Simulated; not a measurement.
# Cr2F8Sr2, a composed functional: a self-consistent calculation at fixed positions

Program: an electronic-structure code (development build), plane waves with its own PAW datasets. The cell matches entry 1534091 of the Crystallography Open Database, at 0.965 times its volume per atom.

## Input

Lengths are in Å, energies in eV and positions fractional. Keys for the starting density, mixing and convergence are left out.

```yaml
crystal:
  lattice:
    - [-2.80328853, 2.80328853, 5.39607099]
    - [2.80328853, -2.80328853, 5.39607099]
    - [2.80328853, 2.80328853, -5.39607099]
  atoms:
    - { symbol: Cr, position: [0.5, 0.0, 0.5] }
    - { symbol: Cr, position: [0.0, 0.5, 0.5] }
    - { symbol: F, position: [0.8043, 0.3043, 0.8606] }
    - { symbol: F, position: [0.3043, 0.4437, 0.5] }
    - { symbol: F, position: [0.4437, 0.9437, 0.1394] }
    - { symbol: F, position: [0.9437, 0.8043, 0.5] }
    - { symbol: F, position: [0.6957, 0.5563, 0.5] }
    - { symbol: F, position: [0.1957, 0.6957, 0.1394] }
    - { symbol: F, position: [0.0563, 0.1957, 0.5] }
    - { symbol: F, position: [0.5563, 0.0563, 0.8606] }
    - { symbol: Sr, position: [0.25, 0.25, 0.0] }
    - { symbol: Sr, position: [0.75, 0.75, 0.0] }
kpoints:
  mp_grid: { grid: [4, 4, 5], shift: [0.0, 0.0, 0.0] }
magnetization:
  spin_polarized: false
scf:
  occupations: { method: fermi_dirac }
  lower_state_search: "off"
hamiltonian:
  pseudopotentials: { kind: paw }
  xc: { exchange: { pbe: 0.79, slater: 0.21 }, correlation: vwn5 }
basis:
  ecutwfc: 420
```

## Result

- Free energy: -20400.9697 eV per cell, -1700.0808 eV per atom (its zero depends on the PAW datasets)
- Energy extrapolated to zero smearing: -20400.5119 eV per cell
- Valence electrons: 104
- k-points at the start of the run: 27
- Spin: not polarised

Electrons near each atom are the smooth valence density's integral over a sphere (radii in Å: Cr 1.40, F 0.96, Sr 1.40). The spheres may overlap, only waves up to 11 Å⁻¹ are summed, and the values aren't ionic charges.

| Atom | Electrons |
|---|---|
| Cr 1 | 13.54 |
| Cr 2 | 13.55 |
| F 3 | 6.75 |
| F 4 | 6.75 |
| F 5 | 6.75 |
| F 6 | 6.75 |
| F 7 | 6.75 |
| F 8 | 6.75 |
| F 9 | 6.75 |
| F 10 | 6.75 |
| Sr 11 | 8.09 |
| Sr 12 | 8.09 |

Long-wave Fourier components of the smooth valence density, as its integral over the cell times exp(-iG·r), in electrons:

| h k l | d, Å | Re | Im |
|---|---|---|---|
| 1 1 -1 | 5.396 | 9.77 | 0.00 |
| 0 0 1 | 3.964 | -18.2 | 0.00 |
| 1 -1 0 | 3.964 | -18.2 | 0.00 |
| 0 2 -1 | 3.195 | -29.6 | 0.00 |
| 1 1 0 | 3.195 | -29.6 | 0.00 |
| 1 1 -2 | 3.195 | -29.6 | 0.00 |
| 2 0 -1 | 3.195 | -29.6 | 0.00 |
| 1 -1 1 | 2.803 | -0.72 | 0.00 |
| 1 -1 -1 | 2.803 | -0.72 | 0.00 |
| 2 2 -2 | 2.698 | -15.8 | 0.00 |
| 0 2 0 | 2.488 | 8.81 | 0.00 |
| 0 2 -2 | 2.488 | 8.81 | 0.00 |
| 2 0 0 | 2.488 | 8.81 | 0.00 |
| 2 0 -2 | 2.488 | 8.81 | 0.00 |

This state isn't known to be the ground state.
